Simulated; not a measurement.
# Nb4Se8GaS, PBE: a self-consistent calculation at fixed positions

Program: an electronic-structure code (development build), plane waves with its own PAW datasets. The cell is a crystal's, with a point defect. It was generated, and needn't be a real material.

## Input

Lengths are in Å, energies in eV and positions fractional. Keys for the starting density, mixing and convergence are left out.

```yaml
crystal:
  lattice:
    - [0.125109, 5.299014, 5.251828]
    - [5.283821, 0.082018, 5.294918]
    - [5.24701, 5.305295, 0.118828]
  atoms:
    - { symbol: Nb, position: [0.392202, 0.410925, 0.399596] }
    - { symbol: Nb, position: [0.801742, 0.399483, 0.395321] }
    - { symbol: Nb, position: [0.417126, 0.40261, 0.786204] }
    - { symbol: Nb, position: [0.406461, 0.796797, 0.402393] }
    - { symbol: Se, position: [0.636582, 0.631823, 0.620166] }
    - { symbol: Se, position: [0.090831, 0.616253, 0.629734] }
    - { symbol: Se, position: [0.632006, 0.621421, 0.10305] }
    - { symbol: Se, position: [0.637043, 0.077158, 0.657185] }
    - { symbol: Se, position: [0.146225, 0.141798, 0.135697] }
    - { symbol: Se, position: [0.594996, 0.135255, 0.128981] }
    - { symbol: Se, position: [0.140255, 0.134713, 0.609517] }
    - { symbol: Se, position: [0.13248, 0.608811, 0.112913] }
    - { symbol: Ga, position: [0.00159, 0.993158, 0.996167] }
    - { symbol: S, position: [0.073496, 0.801368, 0.822164] }
kpoints:
  mp_grid: { grid: [3, 3, 3], shift: [0.0, 0.5, 0.0] }
magnetization:
  spin_polarized: false
scf:
  occupations: { method: fermi_dirac }
  lower_state_search: "off"
hamiltonian:
  pseudopotentials: { kind: paw }
  xc: pbe
basis:
  ecutwfc: 420
```

## Result

- Free energy: -66650.2890 eV per cell, -4760.7349 eV per atom (its zero depends on the PAW datasets)
- Energy extrapolated to zero smearing: -66650.1451 eV per cell
- Valence electrons: 199
- k-points at the start of the run: 14
- Spin: not polarised

Electrons near each atom are the smooth valence density's integral over a sphere (radii in Å: Nb 1.40, Se 1.40, Ga 1.40, S 1.32). The spheres may overlap, only waves up to 11 Å⁻¹ are summed, and the values aren't ionic charges.

| Atom | Electrons |
|---|---|
| Nb 1 | 11.56 |
| Nb 2 | 11.53 |
| Nb 3 | 11.62 |
| Nb 4 | 11.54 |
| Se 5 | 15.44 |
| Se 6 | 15.39 |
| Se 7 | 15.35 |
| Se 8 | 15.13 |
| Se 9 | 15.05 |
| Se 10 | 15.08 |
| Se 11 | 15.24 |
| Se 12 | 15.49 |
| Ga 13 | 12.62 |
| S 14 | 6.03 |

Long-wave Fourier components of the smooth valence density, as its integral over the cell times exp(-iG·r), in electrons:

| h k l | d, Å | Re | Im |
|---|---|---|---|
| 1 1 1 | 6.160 | -12.5 | 15.1 |
| 0 1 0 | 6.033 | -11.7 | -3.22 |
| 0 0 1 | 5.975 | -7.69 | -1.85 |
| 1 0 0 | 5.966 | -8.32 | -10.4 |
| 1 0 1 | 5.260 | 14.7 | 3.15 |
| 1 1 0 | 5.212 | 11.6 | 2.49 |
| 0 1 1 | 5.200 | 11.8 | 3.68 |
| 1 2 1 | 3.740 | 11.4 | 5.38 |
| 1 1 2 | 3.729 | 10.4 | 6.43 |
| 2 1 1 | 3.729 | 16.1 | -0.64 |
| 0 1 -1 | 3.676 | 19.0 | -3.42 |
| 1 -1 0 | 3.668 | 14.4 | -3.82 |
| 1 0 -1 | 3.626 | 14.7 | -5.00 |
| 2 1 2 | 3.202 | 22.5 | 21.7 |

This state isn't known to be the ground state.
